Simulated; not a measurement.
# CsSe2Li, a composed functional: a self-consistent calculation at fixed positions

Program: an electronic-structure code (development build), plane waves with its own PAW datasets. The cell is a known structure type with other elements put in, at an estimated volume. It was generated, and needn't be a real material.

## Input

Lengths are in Å, energies in eV and positions fractional. Keys for the starting density, mixing and convergence are left out.

```yaml
crystal:
  lattice:
    - [2.017329, 3.494113, 0.0]
    - [-2.017329, 3.494113, 0.0]
    - [0.0, 0.0, 7.027965]
  atoms:
    - { symbol: Cs, position: [0.0, 0.0, 0.0] }
    - { symbol: Se, position: [0.3333, 0.3334, 0.2247] }
    - { symbol: Se, position: [0.6667, 0.6666, 0.7753] }
    - { symbol: Li, position: [0.0, 0.0, 0.5] }
kpoints:
  mp_grid: { grid: [3, 3, 2], shift: [0, 0, 0] }
magnetization:
  spin_polarized: false
scf:
  occupations: { method: fermi_dirac, width: 0.0221 }
hamiltonian:
  pseudopotentials: { kind: paw }
  xc: { exchange: pbe, correlation: pbe, exx: { coeff: 0.179 } }
basis:
  ecutwfc: 420
```

## Result

The hybrid ran on the mesh above. Its free energy and density were then corrected to a 5×5×3 mesh, by adding the change that a PBE run showed between the two meshes.

- Free energy: -16816.0896 eV per cell, -4204.0224 eV per atom (its zero depends on the PAW datasets)
- Valence electrons: 44
- k-points at the start of the run: 8
- Spin: not polarised

Electrons near each atom are the smooth valence density's integral over a sphere (radii in Å: Cs 1.40, Se 1.40, Li 1.40). The spheres may overlap, only waves up to 11 Å⁻¹ are summed, and the values aren't ionic charges.

| Atom | Electrons |
|---|---|
| Cs 1 | 6.92 |
| Se 2 | 14.99 |
| Se 3 | 14.99 |
| Li 4 | 2.33 |

Long-wave Fourier components of the smooth valence density, as its integral over the cell times exp(-iG·r), in electrons:

| h k l | d, Å | Re | Im |
|---|---|---|---|
| 0 0 1 | 7.028 | 9.27 | 0.00 |
| 0 0 2 | 3.514 | -16.8 | 0.00 |
| 0 1 0 | 3.494 | -6.16 | 0.00 |
| 1 1 0 | 3.494 | -6.13 | 0.00 |
| 1 0 0 | 3.494 | -6.13 | 0.00 |
| 0 1 1 | 3.129 | -19.5 | 0.00 |
| 0 1 -1 | 3.129 | 18.8 | 0.00 |
| 1 1 1 | 3.129 | 18.7 | 0.00 |
| 1 1 -1 | 3.129 | -19.5 | 0.00 |
| 1 0 1 | 3.129 | -19.5 | 0.00 |
| 1 0 -1 | 3.129 | 18.7 | 0.00 |
| 0 1 2 | 2.478 | 7.18 | 0.00 |
| 0 1 -2 | 2.478 | 17.6 | 0.00 |
| 1 0 2 | 2.478 | 7.16 | 0.00 |

This state isn't known to be the ground state.
